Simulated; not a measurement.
# Te4O8, PBE: a self-consistent calculation at fixed positions

Program: an electronic-structure code (development build), plane waves with its own PAW datasets. The cell is a slab in vacuum. It was generated, and needn't be a real material.

## Input

Lengths are in Å, energies in eV and positions fractional. Keys for the starting density, mixing and convergence are left out.

```yaml
crystal:
  lattice:
    - [6.818793, 0.0, 0.0]
    - [-0.007847, -7.656701, 0.0]
    - [0.0, 0.0, 14.455932]
  atoms:
    - { symbol: Te, position: [0.302409, 0.007532, 0.119091] }
    - { symbol: Te, position: [0.749237, 0.248791, 0.126583] }
    - { symbol: Te, position: [0.241941, 0.508978, 0.11813] }
    - { symbol: Te, position: [0.736105, 0.720192, 0.118806] }
    - { symbol: O, position: [0.482292, 0.188132, 0.14662] }
    - { symbol: O, position: [0.708696, 0.417982, 0.208089] }
    - { symbol: O, position: [0.047498, 0.671793, 0.112951] }
    - { symbol: O, position: [0.811822, 0.938565, 0.015186] }
    - { symbol: O, position: [0.674206, 0.560225, 0.032815] }
    - { symbol: O, position: [0.041737, 0.296224, 0.165047] }
    - { symbol: O, position: [0.778006, 0.059491, 0.218589] }
    - { symbol: O, position: [0.45449, 0.80013, 0.093229] }
kpoints:
  mp_grid: { grid: [3, 3, 1], shift: [0.0, 0.0, 0.0] }
magnetization:
  spin_polarized: false
scf:
  occupations: { method: fermi_dirac }
  lower_state_search: "off"
hamiltonian:
  pseudopotentials: { kind: paw }
  xc: pbe
basis:
  ecutwfc: 420
```

## Result

- Free energy: -32442.2333 eV per cell, -2703.5194 eV per atom (its zero depends on the PAW datasets)
- Energy extrapolated to zero smearing: -32442.0425 eV per cell
- Valence electrons: 112
- k-points at the start of the run: 5
- Spin: not polarised

Electrons near each atom are the smooth valence density's integral over a sphere (radii in Å: Te 1.40, O 0.95). The spheres may overlap, only waves up to 11 Å⁻¹ are summed, and the values aren't ionic charges.

| Atom | Electrons |
|---|---|
| Te 1 | 14.24 |
| Te 2 | 14.89 |
| Te 3 | 14.14 |
| Te 4 | 14.38 |
| O 5 | 5.79 |
| O 6 | 5.71 |
| O 7 | 5.73 |
| O 8 | 5.31 |
| O 9 | 5.68 |
| O 10 | 5.51 |
| O 11 | 5.48 |
| O 12 | 5.69 |

Long-wave Fourier components of the smooth valence density, as its integral over the cell times exp(-iG·r), in electrons:

| h k l | d, Å | Re | Im |
|---|---|---|---|
| 0 0 1 | 14.456 | 75.3 | -72.8 |
| 0 1 0 | 7.657 | -2.59 | -1.13 |
| 0 0 2 | 7.228 | 2.44 | -85.9 |
| 1 0 0 | 6.819 | -6.05 | 17.3 |
| 0 1 1 | 6.766 | -9.67 | 8.20 |
| 0 1 -1 | 6.766 | 5.38 | 3.68 |
| 1 0 1 | 6.167 | 4.48 | 12.4 |
| 1 0 -1 | 6.167 | -14.8 | 5.85 |
| 0 1 2 | 5.256 | -1.13 | 20.4 |
| 0 1 -2 | 5.256 | 0.87 | 12.0 |
| 1 -1 0 | 5.095 | -7.81 | 0.48 |
| 1 1 0 | 5.090 | -3.34 | -1.62 |
| 1 0 2 | 4.960 | 0.71 | 4.33 |
| 1 0 -2 | 4.960 | -5.95 | -7.06 |

This state isn't known to be the ground state.
